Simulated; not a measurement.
# O2Bi2F3Ca2, a composed functional: a self-consistent calculation at fixed positions

Program: an electronic-structure code (development build), plane waves with its own PAW datasets. The cell is a crystal's, with a point defect. It was generated, and needn't be a real material.

## Input

Lengths are in Å, energies in eV and positions fractional. Keys for the starting density, mixing and convergence are left out.

```yaml
crystal:
  lattice:
    - [2.74794, 2.734056, 0.033398]
    - [2.734754, -2.720871, 0.012893]
    - [-0.11737, -0.05199, -14.028419]
  atoms:
    - { symbol: O, position: [0.280129, 0.19672, 0.003875] }
    - { symbol: O, position: [0.740863, 0.771125, 0.9954] }
    - { symbol: Bi, position: [0.318537, 0.721446, 0.904187] }
    - { symbol: Bi, position: [0.754656, 0.232494, 0.100512] }
    - { symbol: F, position: [0.239616, 0.221794, 0.48686] }
    - { symbol: F, position: [0.772292, 0.755205, 0.495023] }
    - { symbol: Ca, position: [0.275636, 0.751282, 0.597041] }
    - { symbol: Ca, position: [0.729294, 0.265161, 0.401358] }
    - { symbol: F, position: [0.221929, 0.635926, 0.246105] }
kpoints:
  mp_grid: { grid: [5, 5, 2], shift: [0.0, 0.0, 0.0] }
magnetization:
  spin_polarized: false
scf:
  occupations: { method: fermi_dirac }
  lower_state_search: "off"
hamiltonian:
  pseudopotentials: { kind: paw }
  xc:
    exchange: { pbe: { weight: 1.0, kappa: 0.875, mu: 0.2489 } }
    correlation: pbe
basis:
  ecutwfc: 420
```

## Result

- Free energy: -32127.4695 eV per cell, -3569.7188 eV per atom (its zero depends on the PAW datasets)
- Energy extrapolated to zero smearing: -32127.4031 eV per cell
- Valence electrons: 83
- k-points at the start of the run: 26
- Spin: not polarised

Electrons near each atom are the smooth valence density's integral over a sphere (radii in Å: O 0.95, Bi 1.40, F 0.96, Ca 1.40). The spheres may overlap, only waves up to 11 Å⁻¹ are summed, and the values aren't ionic charges.

| Atom | Electrons |
|---|---|
| O 1 | 5.60 |
| O 2 | 5.65 |
| Bi 3 | 12.73 |
| Bi 4 | 12.59 |
| F 5 | 6.73 |
| F 6 | 6.73 |
| Ca 7 | 8.34 |
| Ca 8 | 8.39 |
| F 9 | 6.59 |

Long-wave Fourier components of the smooth valence density, as its integral over the cell times exp(-iG·r), in electrons:

| h k l | d, Å | Re | Im |
|---|---|---|---|
| 0 0 1 | 14.027 | 6.15 | -8.10 |
| 0 0 2 | 7.013 | 32.1 | 0.97 |
| 0 0 3 | 4.676 | -4.50 | 4.73 |
| 1 0 0 | 3.876 | -4.59 | -5.09 |
| 0 1 0 | 3.858 | -1.71 | 4.88 |
| 1 0 -1 | 3.752 | -15.2 | 4.16 |
| 0 1 -1 | 3.726 | 15.0 | -2.42 |
| 1 0 1 | 3.720 | 7.31 | -3.13 |
| 0 1 1 | 3.713 | -13.3 | 3.06 |
| 0 0 4 | 3.507 | 3.45 | 4.03 |
| 1 0 -2 | 3.417 | -7.27 | 8.99 |
| 0 1 -2 | 3.389 | 11.5 | -0.78 |
| 0 1 2 | 3.371 | 2.13 | -6.11 |
| 1 0 2 | 3.368 | 1.57 | 2.18 |

This state isn't known to be the ground state.
